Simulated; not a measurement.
# AlB2Fe2, PBE: a self-consistent calculation at fixed positions

Program: an electronic-structure code (development build), plane waves with its own PAW datasets. The cell is strained, with displaced atoms. It was generated, and needn't be a real material.

## Input

Lengths are in Å, energies in eV and positions fractional. Keys for the starting density, mixing and convergence are left out.

```yaml
crystal:
  lattice:
    - [2.871882, -0.027106, -0.029957]
    - [1.487159, -5.473321, -0.018343]
    - [0.029465, -0.001751, -2.885824]
  atoms:
    - { symbol: Al, position: [0.02879, 0.993834, 0.003095] }
    - { symbol: B, position: [0.219712, 0.575517, 0.019659] }
    - { symbol: B, position: [0.746832, 0.420051, 0.956275] }
    - { symbol: Fe, position: [0.375521, 0.300376, 0.505474] }
    - { symbol: Fe, position: [0.64019, 0.713794, 0.535651] }
kpoints:
  mp_grid: { grid: [6, 4, 6], shift: [0.5, 0.5, 0.5] }
magnetization:
  spin_polarized: false
scf:
  occupations: { method: fermi_dirac }
  lower_state_search: "off"
hamiltonian:
  pseudopotentials: { kind: paw }
  xc: pbe
basis:
  ecutwfc: 420
```

## Result

- Free energy: -9811.4302 eV per cell, -1962.2860 eV per atom (its zero depends on the PAW datasets)
- Energy extrapolated to zero smearing: -9811.3461 eV per cell
- Valence electrons: 41
- k-points at the start of the run: 72
- Spin: not polarised

Electrons near each atom are the smooth valence density's integral over a sphere (radii in Å: Al 1.40, B 1.15, Fe 1.40). The spheres may overlap, only waves up to 11 Å⁻¹ are summed, and the values aren't ionic charges.

| Atom | Electrons |
|---|---|
| Al 1 | 2.59 |
| B 2 | 3.64 |
| B 3 | 3.70 |
| Fe 4 | 16.60 |
| Fe 5 | 16.51 |

Long-wave Fourier components of the smooth valence density, as its integral over the cell times exp(-iG·r), in electrons:

| h k l | d, Å | Re | Im |
|---|---|---|---|
| 0 1 0 | 5.459 | -10.0 | 0.36 |
| 0 0 1 | 2.885 | -19.2 | 3.14 |
| 1 1 0 | 2.790 | -10.2 | 1.17 |
| 1 0 0 | 2.764 | -14.2 | 0.68 |
| 0 2 0 | 2.729 | -16.7 | 1.76 |
| 0 1 1 | 2.552 | 2.11 | -0.78 |
| 0 1 -1 | 2.550 | 5.55 | 0.78 |
| 1 2 0 | 2.275 | 16.7 | -2.71 |
| 1 -1 0 | 2.234 | 15.7 | -0.17 |
| 1 1 1 | 2.026 | 10.7 | -2.12 |
| 1 0 1 | 2.016 | 9.64 | -1.82 |
| 1 1 -1 | 1.986 | 7.52 | 0.29 |
| 0 2 1 | 1.984 | 14.8 | -3.20 |
| 0 2 -1 | 1.982 | 13.9 | 0.50 |

This state isn't known to be the ground state.
